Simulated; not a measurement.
# Fe2Cr4S8, a composed functional: a self-consistent calculation at fixed positions

Program: an electronic-structure code (development build), plane waves with its own PAW datasets. The cell matches entry 9012149 of the Crystallography Open Database, at 0.986 times its volume per atom.

## Input

Lengths are in Å, energies in eV and positions fractional. Keys for the starting density, mixing and convergence are left out.

```yaml
crystal:
  lattice:
    - [0.0, 4.97482299, 4.97482299]
    - [4.97482299, 0.0, 4.97482299]
    - [4.97482299, 4.97482299, 0.0]
  atoms:
    - { symbol: Fe, position: [0.0, 0.0, 0.0] }
    - { symbol: Fe, position: [0.25, 0.25, 0.25] }
    - { symbol: Cr, position: [0.625, 0.625, 0.625] }
    - { symbol: Cr, position: [0.125, 0.625, 0.625] }
    - { symbol: Cr, position: [0.625, 0.625, 0.125] }
    - { symbol: Cr, position: [0.625, 0.125, 0.625] }
    - { symbol: S, position: [0.383, 0.383, 0.383] }
    - { symbol: S, position: [0.399, 0.867, 0.867] }
    - { symbol: S, position: [0.383, 0.383, 0.851] }
    - { symbol: S, position: [0.867, 0.399, 0.867] }
    - { symbol: S, position: [0.851, 0.383, 0.383] }
    - { symbol: S, position: [0.867, 0.867, 0.867] }
    - { symbol: S, position: [0.383, 0.851, 0.383] }
    - { symbol: S, position: [0.867, 0.867, 0.399] }
kpoints:
  mp_grid: { grid: [3, 3, 3], shift: [0.0, 0.0, 0.0] }
magnetization:
  spin_polarized: false
scf:
  occupations: { method: fermi_dirac }
hamiltonian:
  pseudopotentials: { kind: paw }
  xc: { exchange: b88, correlation: pbe }
basis:
  ecutwfc: 420
```

## Result

- Free energy: -29759.3759 eV per cell, -2125.6697 eV per atom (its zero depends on the PAW datasets)
- Energy extrapolated to zero smearing: -29758.9458 eV per cell
- Valence electrons: 136
- k-points at the start of the run: 4
- Spin: not polarised

Electrons near each atom are the smooth valence density's integral over a sphere (radii in Å: Fe 1.40, Cr 1.40, S 1.32). The spheres may overlap, only waves up to 11 Å⁻¹ are summed, and the values aren't ionic charges.

| Atom | Electrons |
|---|---|
| Fe 1 | 15.70 |
| Fe 2 | 15.70 |
| Cr 3 | 13.45 |
| Cr 4 | 13.45 |
| Cr 5 | 13.45 |
| Cr 6 | 13.45 |
| S 7 | 5.42 |
| S 8 | 5.42 |
| S 9 | 5.42 |
| S 10 | 5.42 |
| S 11 | 5.42 |
| S 12 | 5.42 |
| S 13 | 5.42 |
| S 14 | 5.42 |

Long-wave Fourier components of the smooth valence density, as its integral over the cell times exp(-iG·r), in electrons:

| h k l | d, Å | Re | Im |
|---|---|---|---|
| 0 0 1 | 5.744 | -5.03 | 5.03 |
| 0 1 0 | 5.744 | -5.03 | 5.03 |
| 1 0 0 | 5.744 | -5.03 | 5.03 |
| 1 1 1 | 5.744 | -5.03 | -5.03 |
| 0 1 -1 | 3.518 | 24.9 | 0.00 |
| 1 0 -1 | 3.518 | 24.9 | 0.00 |
| 1 1 2 | 3.518 | 24.9 | 0.00 |
| 1 2 1 | 3.518 | 24.9 | 0.00 |
| 1 -1 0 | 3.518 | 24.9 | 0.00 |
| 2 1 1 | 3.518 | 24.9 | 0.00 |
| 0 1 2 | 3.000 | 24.3 | 24.3 |
| 0 2 1 | 3.000 | 24.3 | 24.3 |
| 1 0 2 | 3.000 | 24.3 | 24.3 |
| 1 1 -1 | 3.000 | 24.3 | -24.3 |

This state isn't known to be the ground state.
